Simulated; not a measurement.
# BiCl3, a composed functional: a self-consistent calculation at fixed positions

Program: an electronic-structure code (development build), plane waves with its own PAW datasets. The system is an isolated atom, molecule or cluster in a periodic box.

## Input

Lengths are in Å, energies in eV and positions fractional. Keys for the starting density, mixing and convergence are left out.

```yaml
crystal:
  lattice:
    - [12.30083, 0.0, 0.0]
    - [0.0, 12.637073, 0.0]
    - [0.0, 0.0, 11.328454]
  atoms:
    - { symbol: Bi, position: [0.481003658, 0.467290268, 0.524385126] }
    - { symbol: Cl, position: [0.361000484, 0.389093651, 0.391986903] }
    - { symbol: Cl, position: [0.478752819, 0.648604886, 0.580457161] }
    - { symbol: Cl, position: [0.638999516, 0.351395114, 0.608013097] }
kpoints:
  mp_grid: { grid: [1, 1, 1], shift: [0, 0, 0] }
magnetization:
  spin_polarized: false
scf:
  occupations: { method: gaussian, width: 0.0463 }
hamiltonian:
  pseudopotentials: { kind: paw }
  xc: { preset: r2scan0, exx: 0.088 }
basis:
  ecutwfc: 500
```

## Result

- Free energy: -15662.5004 eV per cell, -3915.6251 eV per atom (its zero depends on the PAW datasets)
- Valence electrons: 36
- k-points at the start of the run: 1
- Spin: not polarised

Electrons near each atom are the smooth valence density's integral over a sphere (radii in Å: Bi 1.40, Cl 1.28). The spheres may overlap, only waves up to 11 Å⁻¹ are summed, and the values aren't ionic charges.

| Atom | Electrons |
|---|---|
| Bi 1 | 12.73 |
| Cl 2 | 6.27 |
| Cl 3 | 6.24 |
| Cl 4 | 6.16 |

Long-wave Fourier components of the smooth valence density, as its integral over the cell times exp(-iG·r), in electrons:

| h k l | d, Å | Re | Im |
|---|---|---|---|
| 0 1 0 | 12.637 | -27.0 | -7.30 |
| 1 0 0 | 12.301 | -29.3 | -2.44 |
| 0 0 1 | 11.329 | -30.1 | 5.47 |
| 1 1 0 | 8.815 | 23.8 | 6.46 |
| 1 -1 0 | 8.815 | 21.2 | -0.72 |
| 0 1 1 | 8.435 | 21.6 | 2.26 |
| 0 1 -1 | 8.435 | 24.5 | 8.66 |
| 1 0 1 | 8.333 | 19.3 | -2.94 |
| 1 0 -1 | 8.333 | 30.8 | 7.42 |
| 1 1 1 | 6.957 | -15.2 | 2.72 |
| 1 1 -1 | 6.957 | -25.9 | -13.1 |
| 1 -1 1 | 6.957 | -16.5 | -1.17 |
| 1 -1 -1 | 6.957 | -20.8 | 1.61 |
| 0 2 0 | 6.319 | 8.67 | 10.9 |

This state isn't known to be the ground state.
